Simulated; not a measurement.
# F12Na2Mn2Rb4, PBE: a self-consistent calculation at fixed positions

Program: an electronic-structure code (development build), plane waves with its own PAW datasets. The cell is a slab in vacuum. It was generated, and needn't be a real material.

## Input

Lengths are in Å, energies in eV and positions fractional. Keys for the starting density, mixing and convergence are left out.

```yaml
crystal:
  lattice:
    - [6.032043, 0.0, 0.0]
    - [3.032386, -5.172386, 0.0]
    - [0.0, 0.0, 18.695501]
  atoms:
    - { symbol: F, position: [0.382943, 0.339844, 0.109173] }
    - { symbol: F, position: [0.682078, 0.705602, 0.368375] }
    - { symbol: F, position: [0.498268, 0.072908, 0.212755] }
    - { symbol: F, position: [0.830793, 0.409257, 0.478648] }
    - { symbol: F, position: [0.063704, 0.083644, 0.224782] }
    - { symbol: F, position: [0.399201, 0.423824, 0.486518] }
    - { symbol: F, position: [0.900072, 0.370329, 0.113717] }
    - { symbol: F, position: [0.271797, 0.692315, 0.366111] }
    - { symbol: F, position: [0.06513, 0.491117, 0.219167] }
    - { symbol: F, position: [0.377561, 0.851969, 0.482082] }
    - { symbol: F, position: [0.353569, 0.922476, 0.104174] }
    - { symbol: F, position: [0.669917, 0.278962, 0.363173] }
    - { symbol: Na, position: [0.549812, 0.560273, 0.029633] }
    - { symbol: Na, position: [0.876843, 0.889595, 0.287282] }
    - { symbol: Mn, position: [0.208625, 0.218403, 0.163205] }
    - { symbol: Mn, position: [0.532108, 0.559933, 0.42341] }
    - { symbol: Rb, position: [0.520193, 0.548629, 0.226599] }
    - { symbol: Rb, position: [0.878995, 0.894996, 0.486794] }
    - { symbol: Rb, position: [0.872218, 0.880743, 0.097854] }
    - { symbol: Rb, position: [0.200944, 0.214935, 0.361621] }
kpoints:
  mp_grid: { grid: [4, 4, 1], shift: [0.5, 0.0, 0.0] }
magnetization:
  spin_polarized: false
scf:
  occupations: { method: fermi_dirac }
  lower_state_search: "off"
hamiltonian:
  pseudopotentials: { kind: paw }
  xc: pbe
basis:
  ecutwfc: 420
```

## Result

- Free energy: -33554.6783 eV per cell, -1677.7339 eV per atom (its zero depends on the PAW datasets)
- Energy extrapolated to zero smearing: -33554.2780 eV per cell
- Valence electrons: 168
- k-points at the start of the run: 8
- Spin: not polarised

Electrons near each atom are the smooth valence density's integral over a sphere (radii in Å: F 0.96, Na 1.40, Mn 1.40, Rb 1.40). The spheres may overlap, only waves up to 11 Å⁻¹ are summed, and the values aren't ionic charges.

| Atom | Electrons |
|---|---|
| F 1 | 6.73 |
| F 2 | 6.73 |
| F 3 | 6.77 |
| F 4 | 6.69 |
| F 5 | 6.74 |
| F 6 | 6.70 |
| F 7 | 6.74 |
| F 8 | 6.79 |
| F 9 | 6.78 |
| F 10 | 6.69 |
| F 11 | 6.72 |
| F 12 | 6.74 |
| Na 13 | 8.18 |
| Na 14 | 8.25 |
| Mn 15 | 16.59 |
| Mn 16 | 16.51 |
| Rb 17 | 7.48 |
| Rb 18 | 7.45 |
| Rb 19 | 7.45 |
| Rb 20 | 7.47 |

Long-wave Fourier components of the smooth valence density, as the integral over the cell of the density times exp(-iG·r), in electrons:

| h k l | d, Å | Re | Im |
|---|---|---|---|
| 0 0 1 | 18.695 | -19.4 | -103 |
| 0 0 2 | 9.348 | 6.31 | -4.07 |
| 0 0 3 | 6.232 | -32.1 | -37.4 |
| 1 1 0 | 5.218 | 7.95 | -17.6 |
| 1 0 0 | 5.204 | -17.9 | -6.78 |
| 0 1 0 | 5.172 | -15.3 | -5.23 |
| 1 1 1 | 5.026 | -27.6 | 4.94 |
| 1 1 -1 | 5.026 | -11.1 | -4.72 |
| 1 0 1 | 5.013 | 0.73 | -7.41 |
| 1 0 -1 | 5.013 | 19.1 | -13.3 |
| 0 1 1 | 4.985 | 0.47 | -12.2 |
| 0 1 -1 | 4.985 | 20.8 | -16.6 |
| 0 0 4 | 4.674 | -6.45 | 19.6 |
| 1 1 2 | 4.556 | 21.0 | 15.0 |

This state isn't known to be the ground state. Spin polarisation was switched off, and a magnetic state may lie much lower.
